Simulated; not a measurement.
# Cl6FeSn, LDA with spin-orbit coupling: a self-consistent calculation at fixed positions

Program: an electronic-structure code (development build), plane waves with its own PAW datasets. The cell is a known structure type with other elements put in, then strained and with its atoms displaced. It was generated, and needn't be a real material.

## Input

Lengths are in Å, energies in eV and positions fractional. Keys for the starting density, mixing and convergence are left out.

```yaml
crystal:
  lattice:
    - [6.53109, -0.008552, -0.014573]
    - [-3.272951, 5.666887, -0.008296]
    - [-3.280976, 1.875808, 5.827152]
  atoms:
    - { symbol: Cl, position: [0.376232, 0.008495, 0.186532] }
    - { symbol: Cl, position: [0.041969, 0.179538, 0.280626] }
    - { symbol: Cl, position: [0.786475, 0.574409, 0.181141] }
    - { symbol: Cl, position: [0.530951, 0.005709, 0.742472] }
    - { symbol: Cl, position: [0.99269, 0.785565, 0.739829] }
    - { symbol: Cl, position: [0.245629, 0.445527, 0.760142] }
    - { symbol: Fe, position: [0.508313, 0.446324, 0.528891], spin: 4, spin_axis: [-0.47239, 0.27008, 0.83899] }
    - { symbol: Sn, position: [0.018763, 0.008633, 0.970317] }
kpoints:
  mp_grid: { grid: [4, 4, 3], shift: [0.5, 0.5, 0.0] }
magnetization:
  noncollinear: true
  spin_orbit: true
scf:
  occupations: { method: fermi_dirac }
hamiltonian:
  pseudopotentials: { kind: paw_fr }
  xc: lda
basis:
  ecutwfc: 420
```

## Result

- Free energy: -16567.8659 eV per cell, -2070.9832 eV per atom (its zero depends on the PAW datasets)
- Energy extrapolated to zero smearing: -16567.7730 eV per cell
- Valence electrons: 72
- k-points at the start of the run: 48
- Spin: spinor wavefunctions
- Total spin moment of the cell: about (-0.3, 3.9, 0.8) μB

Electrons near each atom are the smooth valence density's integral over a sphere (radii in Å: Cl 1.28, Fe 1.40, Sn 1.40). The spheres may overlap, only waves up to 11 Å⁻¹ are summed, and the values aren't ionic charges. The spin moments are the program's own, under a smooth weight round each atom that overlaps its neighbours', so an atom can show some of a neighbour's spin and they needn't add up to the total.

| Atom | Electrons | Spin moment (x, y, z), μB |
|---|---|---|
| Cl 1 | 6.36 | 0.00, 0.01, 0.00 |
| Cl 2 | 6.07 | 0.00, 0.06, 0.01 |
| Cl 3 | 6.10 | 0.00, 0.03, 0.01 |
| Cl 4 | 6.05 | -0.01, 0.07, 0.01 |
| Cl 5 | 6.10 | 0.00, 0.03, 0.01 |
| Cl 6 | 6.10 | 0.00, 0.04, 0.01 |
| Fe 7 | 14.54 | -0.22, 3.29, 0.63 |
| Sn 8 | 12.37 | 0.00, 0.00, 0.00 |

Long-wave Fourier components of the smooth valence density, as its integral over the cell times exp(-iG·r), in electrons:

| h k l | d, Å | Re | Im |
|---|---|---|---|
| 0 0 1 | 5.825 | 0.85 | 5.67 |
| 0 1 0 | 5.396 | 2.69 | -4.71 |
| 1 -1 -1 | 5.390 | 1.40 | -0.38 |
| 1 0 0 | 5.367 | 0.37 | -4.85 |
| 1 0 -1 | 4.760 | 17.5 | 1.66 |
| 1 -1 0 | 4.750 | 22.0 | -10.2 |
| 0 1 1 | 4.740 | 16.8 | 3.59 |
| 0 1 -1 | 3.468 | 22.9 | 6.04 |
| 1 -1 -2 | 3.461 | 27.8 | -5.53 |
| 1 0 1 | 3.445 | 21.8 | -3.69 |
| 1 -2 -1 | 3.272 | 9.12 | -5.00 |
| 2 -1 -1 | 3.265 | 8.34 | -6.91 |
| 1 1 0 | 3.265 | 10.3 | 0.87 |
| 1 0 -2 | 2.981 | -7.41 | -6.67 |

This state isn't known to be the ground state.
